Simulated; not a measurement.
# Ba2F4, PBE: a self-consistent calculation at fixed positions

Program: an electronic-structure code (development build), plane waves with its own PAW datasets. The cell is strained, with displaced atoms. It was generated, and needn't be a real material.

## Input

Lengths are in Å, energies in eV and positions fractional. Keys for the starting density, mixing and convergence are left out.

```yaml
crystal:
  lattice:
    - [-3.132108, 6.256614, 3.157596]
    - [3.143174, 0.002992, 3.162677]
    - [3.134641, 3.12381, 0.011526]
  atoms:
    - { symbol: Ba, position: [0.997194, 0.045606, 0.975076] }
    - { symbol: Ba, position: [0.493905, 0.506306, 0.02009] }
    - { symbol: F, position: [0.102331, 0.284963, 0.374818] }
    - { symbol: F, position: [0.669132, 0.853058, 0.167099] }
    - { symbol: F, position: [0.343202, 0.186841, 0.664996] }
    - { symbol: F, position: [0.853724, 0.682602, 0.700453] }
kpoints:
  mp_grid: { grid: [3, 5, 5], shift: [0.0, 0.5, 0.5] }
magnetization:
  spin_polarized: false
scf:
  occupations: { method: fermi_dirac }
  lower_state_search: "off"
hamiltonian:
  pseudopotentials: { kind: paw }
  xc: pbe
basis:
  ecutwfc: 420
```

## Result

- Free energy: -15143.1156 eV per cell, -2523.8526 eV per atom (its zero depends on the PAW datasets)
- Energy extrapolated to zero smearing: -15143.1156 eV per cell
- Valence electrons: 48
- k-points at the start of the run: 38
- Spin: not polarised

Electrons near each atom are the smooth valence density's integral over a sphere (radii in Å: Ba 1.40, F 0.96). The spheres may overlap, only waves up to 11 Å⁻¹ are summed, and the values aren't ionic charges.

| Atom | Electrons |
|---|---|
| Ba 1 | 7.50 |
| Ba 2 | 7.38 |
| F 3 | 6.75 |
| F 4 | 6.71 |
| F 5 | 6.72 |
| F 6 | 6.70 |

Long-wave Fourier components of the smooth valence density, as its integral over the cell times exp(-iG·r), in electrons:

| h k l | d, Å | Re | Im |
|---|---|---|---|
| 1 0 0 | 7.248 | 2.65 | 1.52 |
| 0 1 0 | 3.802 | 2.05 | -2.37 |
| 0 1 1 | 3.788 | 1.98 | 5.35 |
| 1 0 1 | 3.768 | -2.63 | 7.34 |
| 1 1 1 | 3.632 | 10.1 | -1.20 |
| 1 -1 0 | 3.628 | 20.4 | 2.46 |
| 2 0 0 | 3.624 | 3.91 | 1.00 |
| 0 0 1 | 3.615 | 3.03 | 1.59 |
| 1 1 0 | 3.156 | -13.8 | -1.58 |
| 1 -1 -1 | 3.136 | -12.6 | 2.57 |
| 2 0 1 | 3.125 | -11.4 | -4.27 |
| 2 1 1 | 2.887 | -0.51 | -1.88 |
| 1 0 -1 | 2.878 | -5.41 | 4.93 |
| 2 -1 0 | 2.876 | -0.85 | 1.84 |

This state isn't known to be the ground state.
